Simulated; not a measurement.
# B2H2, r2SCAN: a self-consistent calculation at fixed positions

Program: an electronic-structure code (development build), plane waves with its own PAW datasets. The cell is a known structure type with other elements put in, at an estimated volume. It was generated, and needn't be a real material.

## Input

Lengths are in Å, energies in eV and positions fractional. Keys for the starting density, mixing and convergence are left out.

```yaml
crystal:
  lattice:
    - [3.202229, 0.0, 0.0]
    - [-1.601114, 2.773214, 0.0]
    - [0.0, 0.0, 4.514892]
  atoms:
    - { symbol: B, position: [0.3333, 0.6667, 0.075] }
    - { symbol: B, position: [0.6667, 0.3333, 0.925] }
    - { symbol: H, position: [0.3333, 0.6667, 0.337963] }
    - { symbol: H, position: [0.6667, 0.3333, 0.662037] }
kpoints:
  mp_grid: { grid: [6, 6, 4], shift: [0.0, 0.0, 0.5] }
magnetization:
  spin_polarized: false
scf:
  occupations: { method: fermi_dirac }
  lower_state_search: "off"
hamiltonian:
  pseudopotentials: { kind: paw }
  xc: r2scan
basis:
  ecutwfc: 500
```

## Result

- Free energy: -341.7540 eV per cell, -85.4385 eV per atom (its zero depends on the PAW datasets)
- Energy extrapolated to zero smearing: -341.7255 eV per cell
- Valence electrons: 8
- k-points at the start of the run: 42
- Spin: not polarised

Electrons near each atom are the smooth valence density's integral over a sphere (radii in Å: B 1.15, H 0.66). The spheres may overlap, only waves up to 11 Å⁻¹ are summed, and the values aren't ionic charges.

| Atom | Electrons |
|---|---|
| B 1 | 2.77 |
| B 2 | 2.77 |
| H 3 | 0.78 |
| H 4 | 0.78 |

Long-wave Fourier components of the smooth valence density, as its integral over the cell times exp(-iG·r), in electrons:

| h k l | d, Å | Re | Im |
|---|---|---|---|
| 0 0 1 | 4.515 | 2.70 | 0.00 |
| 0 1 0 | 2.773 | -1.80 | 0.00 |
| 1 0 0 | 2.773 | -1.80 | 0.00 |
| 1 -1 0 | 2.773 | -1.80 | 0.00 |
| 0 1 1 | 2.363 | 1.07 | 0.00 |
| 0 1 -1 | 2.363 | -1.90 | 0.00 |
| 1 0 1 | 2.363 | -1.90 | 0.00 |
| 1 0 -1 | 2.363 | 1.07 | 0.00 |
| 1 -1 1 | 2.363 | 1.07 | 0.00 |
| 1 -1 -1 | 2.363 | -1.90 | 0.00 |
| 0 0 2 | 2.257 | 0.06 | 0.00 |
| 0 1 2 | 1.751 | -0.12 | 0.00 |
| 0 1 -2 | 1.751 | 0.42 | 0.00 |
| 1 0 2 | 1.751 | 0.42 | 0.00 |

This state isn't known to be the ground state.
